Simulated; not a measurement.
# TmGa2, PBE: a self-consistent calculation at fixed positions

Program: an electronic-structure code (development build), plane waves with its own PAW datasets. The cell is a known structure type with other elements put in, then strained and with its atoms displaced. It was generated, and needn't be a real material.

## Input

Lengths are in Å, energies in eV and positions fractional. Keys for the starting density, mixing and convergence are left out.

```yaml
crystal:
  lattice:
    - [3.859389, 0.017811, -0.065782]
    - [-1.91427, 3.325573, 0.055805]
    - [-0.06968, 0.028027, 4.205916]
  atoms:
    - { symbol: Tm, position: [0.006993, 0.00296, 0.991208] }
    - { symbol: Ga, position: [0.333779, 0.666569, 0.497596] }
    - { symbol: Ga, position: [0.66529, 0.335749, 0.493068] }
kpoints:
  mp_grid: { grid: [5, 5, 4], shift: [0.5, 0.5, 0.5] }
magnetization:
  spin_polarized: false
scf:
  occupations: { method: fermi_dirac }
  lower_state_search: "off"
hamiltonian:
  pseudopotentials: { kind: paw }
  xc: pbe
basis:
  ecutwfc: 420
```

## Result

- Free energy: -20478.1732 eV per cell, -6826.0577 eV per atom (its zero depends on the PAW datasets)
- Energy extrapolated to zero smearing: -20477.9812 eV per cell
- Valence electrons: 49
- k-points at the start of the run: 50
- Spin: not polarised

Electrons near each atom are the smooth valence density's integral over a sphere (radii in Å: Tm 1.40, Ga 1.40). The spheres may overlap, only waves up to 11 Å⁻¹ are summed, and the values aren't ionic charges.

| Atom | Electrons |
|---|---|
| Tm 1 | 20.95 |
| Ga 2 | 12.75 |
| Ga 3 | 12.75 |

Long-wave Fourier components of the smooth valence density, as the integral over the cell of the density times exp(-iG·r), in electrons:

| h k l | d, Å | Re | Im |
|---|---|---|---|
| 0 0 1 | 4.204 | -2.79 | 0.40 |
| 1 0 0 | 3.353 | 6.93 | -0.77 |
| 0 1 0 | 3.334 | 6.89 | -0.24 |
| 1 -1 0 | 3.325 | 7.25 | -0.52 |
| 1 -1 -1 | 2.655 | 23.0 | -1.34 |
| 1 0 -1 | 2.650 | 22.9 | -1.66 |
| 0 1 1 | 2.630 | 22.8 | 0.71 |
| 0 1 -1 | 2.595 | 23.0 | -1.38 |
| 1 0 1 | 2.593 | 23.0 | 0.44 |
| 1 -1 1 | 2.564 | 22.1 | 0.74 |
| 0 0 2 | 2.102 | 26.4 | 2.18 |
| 1 1 0 | 1.934 | 24.6 | -0.76 |
| 2 -1 0 | 1.929 | 24.5 | -0.60 |
| 1 -2 0 | 1.918 | 24.4 | 0.16 |

This state isn't known to be the ground state. Spin polarisation was switched off, and a magnetic state may lie much lower.
